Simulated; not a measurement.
# Ag2Ga2S4Co, a composed functional: a self-consistent calculation at fixed positions

Program: an electronic-structure code (development build), plane waves with its own PAW datasets. The cell is a crystal's, with a point defect. It was generated, and needn't be a real material.

## Input

Lengths are in Å, energies in eV and positions fractional. Keys for the starting density, mixing and convergence are left out.

```yaml
crystal:
  lattice:
    - [-0.007731, 6.012742, 0.010803]
    - [5.943617, -0.007731, 0.014167]
    - [2.955269, 2.992841, -5.34485]
  atoms:
    - { symbol: Ag, position: [0.007576, 0.011737, 0.984741] }
    - { symbol: Ag, position: [0.755124, 0.256134, 0.503546] }
    - { symbol: Ga, position: [0.500508, 0.513773, 0.002228] }
    - { symbol: Ga, position: [0.237699, 0.746218, 0.506378] }
    - { symbol: S, position: [0.381082, 0.438752, 0.743259] }
    - { symbol: S, position: [0.56527, 0.130883, 0.257039] }
    - { symbol: S, position: [0.887843, 0.825495, 0.739932] }
    - { symbol: S, position: [0.181861, 0.61694, 0.25303] }
    - { symbol: Co, position: [0.759872, 0.692739, 0.542637] }
kpoints:
  mp_grid: { grid: [4, 4, 4], shift: [0.5, 0.0, 0.5] }
magnetization:
  spin_polarized: false
scf:
  occupations: { method: gaussian, width: 0.014 }
  lower_state_search: "off"
hamiltonian:
  pseudopotentials: { kind: paw }
  xc: { exchange: rpw86, correlation: pbe }
basis:
  ecutwfc: 420
```

## Result

- Free energy: -31718.8189 eV per cell, -3524.3132 eV per atom (its zero depends on the PAW datasets)
- Energy extrapolated to zero smearing: -31718.8181 eV per cell
- Valence electrons: 105
- k-points at the start of the run: 32
- Spin: not polarised

Electrons near each atom are the smooth valence density's integral over a sphere (radii in Å: Ag 1.40, Ga 1.40, S 1.32, Co 1.39). The spheres may overlap, only waves up to 11 Å⁻¹ are summed, and the values aren't ionic charges.

| Atom | Electrons |
|---|---|
| Ag 1 | 17.88 |
| Ag 2 | 17.94 |
| Ga 3 | 12.29 |
| Ga 4 | 12.28 |
| S 5 | 5.48 |
| S 6 | 5.30 |
| S 7 | 5.54 |
| S 8 | 5.42 |
| Co 9 | 16.79 |

Long-wave Fourier components of the smooth valence density, as its integral over the cell times exp(-iG·r), in electrons:

| h k l | d, Å | Re | Im |
|---|---|---|---|
| 0 0 1 | 5.357 | -15.6 | 6.28 |
| 1 0 0 | 5.252 | 5.29 | 17.2 |
| 1 0 1 | 5.235 | -3.20 | -16.2 |
| 0 1 0 | 5.208 | -3.50 | 10.8 |
| 0 1 1 | 5.187 | 4.79 | -10.5 |
| 1 -1 0 | 4.232 | 13.2 | -5.44 |
| 1 1 1 | 4.221 | 14.6 | 0.02 |
| 1 1 0 | 3.325 | 33.6 | 5.20 |
| 1 -1 1 | 3.322 | 35.6 | 22.1 |
| 1 -1 -1 | 3.320 | 32.5 | -8.01 |
| 1 1 2 | 3.306 | 32.5 | -9.91 |
| 1 0 -1 | 3.075 | 6.47 | -19.7 |
| 0 1 -1 | 3.068 | 13.5 | -6.91 |
| 1 0 2 | 3.066 | 13.2 | 17.5 |

This state isn't known to be the ground state.
